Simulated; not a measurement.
# Si4Li4Ga4, r2SCAN: a self-consistent calculation at fixed positions

Program: an electronic-structure code (development build), plane waves with its own PAW datasets. The cell is a slab in vacuum. It was generated, and needn't be a real material.

## Input

Lengths are in Å, energies in eV and positions fractional. Keys for the starting density, mixing and convergence are left out.

```yaml
crystal:
  lattice:
    - [6.221009, 0.0, 0.0]
    - [0.008216, -4.397842, 0.0]
    - [0.0, 0.0, 20.562119]
  atoms:
    - { symbol: Si, position: [0.740029, 0.768203, 0.06863] }
    - { symbol: Si, position: [0.235129, 0.233551, 0.163873] }
    - { symbol: Si, position: [0.748762, 0.76235, 0.268041] }
    - { symbol: Si, position: [0.241226, 0.310355, 0.380345] }
    - { symbol: Li, position: [0.247966, 0.748029, 0.053706] }
    - { symbol: Li, position: [0.748101, 0.306753, 0.172715] }
    - { symbol: Li, position: [0.199656, 0.748857, 0.268301] }
    - { symbol: Li, position: [0.80007, 0.244507, 0.37579] }
    - { symbol: Ga, position: [0.524992, 0.248653, 0.058024] }
    - { symbol: Ga, position: [0.005657, 0.737724, 0.156894] }
    - { symbol: Ga, position: [0.50362, 0.262341, 0.259713] }
    - { symbol: Ga, position: [0.024249, 0.752903, 0.372987] }
kpoints:
  mp_grid: { grid: [3, 4, 1], shift: [0.5, 0.5, 0.0] }
magnetization:
  spin_polarized: false
scf:
  occupations: { method: fermi_dirac }
  lower_state_search: "off"
hamiltonian:
  pseudopotentials: { kind: paw }
  xc: r2scan
basis:
  ecutwfc: 500
```

## Result

- Free energy: -18535.2827 eV per cell, -1544.6069 eV per atom (its zero depends on the PAW datasets)
- Energy extrapolated to zero smearing: -18535.2061 eV per cell
- Valence electrons: 80
- k-points at the start of the run: 6
- Spin: not polarised

Electrons near each atom are the smooth valence density's integral over a sphere (radii in Å: Si 1.40, Li 1.40, Ga 1.40). The spheres may overlap, only waves up to 11 Å⁻¹ are summed, and the values aren't ionic charges.

| Atom | Electrons |
|---|---|
| Si 1 | 3.09 |
| Si 2 | 3.06 |
| Si 3 | 2.99 |
| Si 4 | 2.95 |
| Li 5 | 2.43 |
| Li 6 | 2.78 |
| Li 7 | 2.68 |
| Li 8 | 2.54 |
| Ga 9 | 11.90 |
| Ga 10 | 12.12 |
| Ga 11 | 11.96 |
| Ga 12 | 12.02 |

Long-wave Fourier components of the smooth valence density, as its integral over the cell times exp(-iG·r), in electrons:

| h k l | d, Å | Re | Im |
|---|---|---|---|
| 0 0 1 | 20.562 | 13.3 | -57.4 |
| 0 0 2 | 10.281 | -13.0 | -7.97 |
| 0 0 3 | 6.854 | 6.88 | -13.2 |
| 1 0 0 | 6.221 | 1.80 | -0.04 |
| 1 0 1 | 5.954 | -12.8 | -0.51 |
| 1 0 -1 | 5.954 | -12.0 | 7.03 |
| 1 0 2 | 5.322 | 0.32 | 8.36 |
| 1 0 -2 | 5.322 | -5.77 | -7.35 |
| 0 0 4 | 5.141 | -9.66 | -8.77 |
| 1 0 3 | 4.606 | -9.56 | -10.6 |
| 1 0 -3 | 4.606 | -8.51 | 9.94 |
| 0 1 0 | 4.398 | -2.31 | 0.30 |
| 0 1 1 | 4.301 | 1.50 | -4.41 |
| 0 1 -1 | 4.301 | -1.51 | -8.61 |

This state isn't known to be the ground state.
